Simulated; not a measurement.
# SBeO4, PBE: a self-consistent calculation at fixed positions

Program: an electronic-structure code (development build), plane waves with its own PAW datasets. The cell matches entry 1528540 of the Crystallography Open Database, at 1.014 times its volume per atom.

## Input

Lengths are in Å, energies in eV and positions fractional. Keys for the starting density, mixing and convergence are left out.

```yaml
crystal:
  lattice:
    - [0.0, 4.510603, 0.0]
    - [4.510603, 0.0, 0.0]
    - [2.255301, 2.255301, -3.46583]
  atoms:
    - { symbol: S, position: [0.0, 0.0, 0.0] }
    - { symbol: Be, position: [0.75, 0.25, 0.5] }
    - { symbol: O, position: [0.364, 0.002, 0.74] }
    - { symbol: O, position: [0.998, 0.104, 0.26] }
    - { symbol: O, position: [0.896, 0.258, 0.74] }
    - { symbol: O, position: [0.742, 0.636, 0.26] }
kpoints:
  mp_grid: { grid: [5, 5, 5], shift: [0.0, 0.0, 0.0] }
magnetization:
  spin_polarized: false
scf:
  occupations: { method: fermi_dirac }
  lower_state_search: "off"
hamiltonian:
  pseudopotentials: { kind: paw }
  xc: pbe
basis:
  ecutwfc: 420
```

## Result

- Free energy: -3265.3193 eV per cell, -544.2199 eV per atom (its zero depends on the PAW datasets)
- Energy extrapolated to zero smearing: -3265.3193 eV per cell
- Valence electrons: 32
- k-points at the start of the run: 21
- Spin: not polarised

Electrons near each atom are the smooth valence density's integral over a sphere (radii in Å: S 1.32, Be 1.31, O 0.95). The spheres may overlap, only waves up to 11 Å⁻¹ are summed, and the values aren't ionic charges.

| Atom | Electrons |
|---|---|
| S 1 | 9.62 |
| Be 2 | 5.24 |
| O 3 | 5.99 |
| O 4 | 5.99 |
| O 5 | 5.99 |
| O 6 | 5.99 |

Long-wave Fourier components of the smooth valence density, as its integral over the cell times exp(-iG·r), in electrons:

| h k l | d, Å | Re | Im |
|---|---|---|---|
| 0 1 0 | 3.781 | 8.49 | -5.08 |
| 0 1 1 | 3.781 | 8.49 | 5.08 |
| 1 0 0 | 3.781 | 8.49 | 5.08 |
| 1 0 1 | 3.781 | 8.49 | -5.08 |
| 0 0 1 | 3.466 | 0.89 | 0.00 |
| 1 1 1 | 3.189 | 3.17 | 0.00 |
| 1 -1 0 | 3.189 | 3.17 | 0.00 |
| 1 1 0 | 2.347 | 1.43 | -10.6 |
| 1 1 2 | 2.347 | 1.43 | 10.6 |
| 1 -1 1 | 2.347 | 1.43 | -10.6 |
| 1 -1 -1 | 2.347 | 1.43 | 10.6 |
| 0 2 1 | 2.255 | -5.75 | 0.00 |
| 2 0 1 | 2.255 | -5.75 | 0.00 |
| 0 1 -1 | 2.056 | -3.08 | -2.33 |

This state isn't known to be the ground state.
